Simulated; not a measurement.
# Ga2Si2, r2SCAN: a self-consistent calculation at fixed positions

Program: an electronic-structure code (development build), plane waves with its own PAW datasets. The cell is a crystal's, with a point defect. It was generated, and needn't be a real material.

## Input

Lengths are in Å, energies in eV and positions fractional. Keys for the starting density, mixing and convergence are left out.

```yaml
crystal:
  lattice:
    - [-0.018813, 4.027255, 0.063284]
    - [4.205884, -0.018813, 0.00025]
    - [2.093231, 1.927121, -5.081899]
  atoms:
    - { symbol: Ga, position: [0.756397, 0.255113, 0.502063] }
    - { symbol: Ga, position: [0.235301, 0.746456, 0.493034] }
    - { symbol: Si, position: [0.37767, 0.389436, 0.230506] }
    - { symbol: Si, position: [0.617983, 0.629098, 0.762728] }
kpoints:
  mp_grid: { grid: [5, 5, 4], shift: [0.5, 0.0, 0.0] }
magnetization:
  spin_polarized: false
scf:
  occupations: { method: fermi_dirac }
  lower_state_search: "off"
hamiltonian:
  pseudopotentials: { kind: paw }
  xc: r2scan
basis:
  ecutwfc: 500
```

## Result

- Free energy: -8857.6257 eV per cell, -2214.4064 eV per atom (its zero depends on the PAW datasets)
- Energy extrapolated to zero smearing: -8857.6138 eV per cell
- Valence electrons: 34
- k-points at the start of the run: 51
- Spin: not polarised

Electrons near each atom are the smooth valence density's integral over a sphere (radii in Å: Ga 1.40, Si 1.40). The spheres may overlap, only waves up to 11 Å⁻¹ are summed, and the values aren't ionic charges.

| Atom | Electrons |
|---|---|
| Ga 1 | 12.24 |
| Ga 2 | 12.24 |
| Si 3 | 3.47 |
| Si 4 | 3.47 |

Long-wave Fourier components of the smooth valence density, as its integral over the cell times exp(-iG·r), in electrons:

| h k l | d, Å | Re | Im |
|---|---|---|---|
| 0 0 1 | 5.112 | -21.9 | -0.34 |
| 0 1 0 | 3.890 | -3.25 | 0.16 |
| 0 1 1 | 3.889 | -1.66 | 0.12 |
| 1 0 0 | 3.786 | -1.27 | 0.00 |
| 1 0 1 | 3.707 | -4.48 | -0.17 |
| 1 -1 0 | 2.922 | -16.0 | -0.41 |
| 1 1 1 | 2.895 | -15.8 | -0.70 |
| 0 1 -1 | 2.648 | 0.95 | -0.08 |
| 0 1 2 | 2.647 | -0.48 | -0.06 |
| 1 0 -1 | 2.642 | 0.31 | -0.01 |
| 1 0 2 | 2.562 | 2.85 | 0.16 |
| 1 -1 -1 | 2.561 | 16.7 | 0.26 |
| 0 0 2 | 2.556 | 15.3 | 0.46 |
| 1 1 0 | 2.544 | 16.5 | 0.34 |

This state isn't known to be the ground state.
